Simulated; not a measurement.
# La4Pb2Zn10Cd, PBE: a self-consistent calculation at fixed positions

Program: an electronic-structure code (development build), plane waves with its own PAW datasets. The cell is a crystal's, with a point defect. It was generated, and needn't be a real material.

## Input

Lengths are in Å, energies in eV and positions fractional. Keys for the starting density, mixing and convergence are left out.

```yaml
crystal:
  lattice:
    - [4.717024, -0.086739, -0.013194]
    - [2.518826, -9.222329, -0.068228]
    - [0.026567, -0.067147, -9.40148]
  atoms:
    - { symbol: La, position: [0.823792, 0.392368, 0.736753] }
    - { symbol: La, position: [0.214241, 0.584529, 0.261543] }
    - { symbol: La, position: [0.995525, 0.989345, 0.989597] }
    - { symbol: La, position: [0.982971, 0.99708, 0.491178] }
    - { symbol: Pb, position: [0.467808, 0.102468, 0.757478] }
    - { symbol: Pb, position: [0.547137, 0.871629, 0.242506] }
    - { symbol: Zn, position: [0.177305, 0.642315, 0.886708] }
    - { symbol: Zn, position: [0.823009, 0.36983, 0.390589] }
    - { symbol: Zn, position: [0.814552, 0.366319, 0.112008] }
    - { symbol: Zn, position: [0.186765, 0.62729, 0.604807] }
    - { symbol: Zn, position: [0.334404, 0.31614, 0.977678] }
    - { symbol: Zn, position: [0.638903, 0.700281, 0.481721] }
    - { symbol: Zn, position: [0.706481, 0.689135, 0.011086] }
    - { symbol: Zn, position: [0.282959, 0.323754, 0.518387] }
    - { symbol: Zn, position: [0.630816, 0.789976, 0.7658] }
    - { symbol: Zn, position: [0.399429, 0.191315, 0.264454] }
    - { symbol: Cd, position: [0.886202, 0.184724, 0.268484] }
kpoints:
  mp_grid: { grid: [4, 2, 2], shift: [0.0, 0.5, 0.0] }
magnetization:
  spin_polarized: false
scf:
  occupations: { method: fermi_dirac }
  lower_state_search: "off"
hamiltonian:
  pseudopotentials: { kind: paw }
  xc: pbe
basis:
  ecutwfc: 420
```

## Result

- Free energy: -90258.7564 eV per cell, -5309.3386 eV per atom (its zero depends on the PAW datasets)
- Energy extrapolated to zero smearing: -90258.6186 eV per cell
- Valence electrons: 212
- k-points at the start of the run: 8
- Spin: not polarised

Electrons near each atom are the smooth valence density's integral over a sphere (radii in Å: La 1.40, Pb 1.40, Zn 1.40, Cd 1.40). The spheres may overlap, only waves up to 11 Å⁻¹ are summed, and the values aren't ionic charges.

| Atom | Electrons |
|---|---|
| La 1 | 8.14 |
| La 2 | 8.14 |
| La 3 | 8.15 |
| La 4 | 8.21 |
| Pb 5 | 12.14 |
| Pb 6 | 12.14 |
| Zn 7 | 11.15 |
| Zn 8 | 11.83 |
| Zn 9 | 11.48 |
| Zn 10 | 11.15 |
| Zn 11 | 11.11 |
| Zn 12 | 11.16 |
| Zn 13 | 11.25 |
| Zn 14 | 11.24 |
| Zn 15 | 11.10 |
| Zn 16 | 11.48 |
| Cd 17 | 19.64 |

Long-wave Fourier components of the smooth valence density, as its integral over the cell times exp(-iG·r), in electrons:

| h k l | d, Å | Re | Im |
|---|---|---|---|
| 0 0 1 | 9.401 | -2.91 | -18.2 |
| 0 1 0 | 9.174 | -10.9 | -14.7 |
| 0 1 1 | 6.611 | -26.3 | -2.19 |
| 0 1 -1 | 6.521 | 29.9 | 10.9 |
| 0 0 2 | 4.700 | -9.83 | 10.8 |
| 1 1 0 | 4.606 | -15.2 | -6.25 |
| 0 2 0 | 4.587 | -39.6 | -9.06 |
| 1 0 0 | 4.527 | -4.31 | 12.4 |
| 0 1 2 | 4.207 | -22.3 | 19.7 |
| 0 1 -2 | 4.160 | -26.2 | 10.9 |
| 1 1 1 | 4.151 | -23.1 | -12.2 |
| 0 2 1 | 4.145 | 6.04 | 12.0 |
| 1 1 -1 | 4.122 | 17.4 | 19.6 |
| 0 2 -1 | 4.100 | -7.57 | -8.69 |

This state isn't known to be the ground state.
